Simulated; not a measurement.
# Zn2Bi2Ba2, PBE: a self-consistent calculation at fixed positions

Program: an electronic-structure code (development build), plane waves with its own PAW datasets. The cell is a known structure type with other elements put in, then strained and with its atoms displaced. It was generated, and needn't be a real material.

## Input

Lengths are in Å, energies in eV and positions fractional. Keys for the starting density, mixing and convergence are left out.

```yaml
crystal:
  lattice:
    - [4.898312, 0.000162, -0.000568]
    - [-2.449016, 4.239742, 0.001096]
    - [-0.001151, 0.001898, 9.914039]
  atoms:
    - { symbol: Zn, position: [0.332638, 0.658784, 0.751143] }
    - { symbol: Zn, position: [0.658328, 0.33885, 0.251178] }
    - { symbol: Bi, position: [0.338211, 0.678648, 0.245237] }
    - { symbol: Bi, position: [0.666952, 0.336257, 0.753186] }
    - { symbol: Ba, position: [0.006482, 0.00466, 0.998138] }
    - { symbol: Ba, position: [0.005523, 0.017118, 0.498582] }
kpoints:
  mp_grid: { grid: [4, 4, 2], shift: [0.0, 0.0, 0.0] }
magnetization:
  spin_polarized: false
scf:
  occupations: { method: fermi_dirac }
  lower_state_search: "off"
hamiltonian:
  pseudopotentials: { kind: paw }
  xc: pbe
basis:
  ecutwfc: 420
```

## Result

- Free energy: -43333.5505 eV per cell, -7222.2584 eV per atom (its zero depends on the PAW datasets)
- Energy extrapolated to zero smearing: -43333.4602 eV per cell
- Valence electrons: 74
- k-points at the start of the run: 20
- Spin: not polarised

Electrons near each atom are the smooth valence density's integral over a sphere (radii in Å: Zn 1.40, Bi 1.40, Ba 1.40). The spheres may overlap, only waves up to 11 Å⁻¹ are summed, and the values aren't ionic charges.

| Atom | Electrons |
|---|---|
| Zn 1 | 11.12 |
| Zn 2 | 11.12 |
| Bi 3 | 12.91 |
| Bi 4 | 12.91 |
| Ba 5 | 7.35 |
| Ba 6 | 7.34 |

Long-wave Fourier components of the smooth valence density, as its integral over the cell times exp(-iG·r), in electrons:

| h k l | d, Å | Re | Im |
|---|---|---|---|
| 0 0 1 | 9.914 | 0.70 | 0.03 |
| 0 0 2 | 4.957 | -31.2 | 0.34 |
| 1 0 0 | 4.242 | -10.2 | -0.53 |
| 1 -1 0 | 4.241 | -8.61 | -0.18 |
| 0 1 0 | 4.240 | -9.70 | -0.36 |
| 1 -1 -1 | 3.900 | -0.40 | -0.40 |
| 1 0 -1 | 3.900 | 0.74 | -0.99 |
| 1 0 1 | 3.900 | -1.24 | 0.52 |
| 1 -1 1 | 3.899 | -0.09 | -0.03 |
| 0 1 1 | 3.899 | 1.37 | -0.32 |
| 0 1 -1 | 3.898 | -1.77 | 1.55 |
| 0 0 3 | 3.305 | -1.28 | 0.01 |
| 1 -1 -2 | 3.223 | 23.3 | 0.52 |
| 1 0 -2 | 3.223 | 26.2 | -0.30 |

This state isn't known to be the ground state.
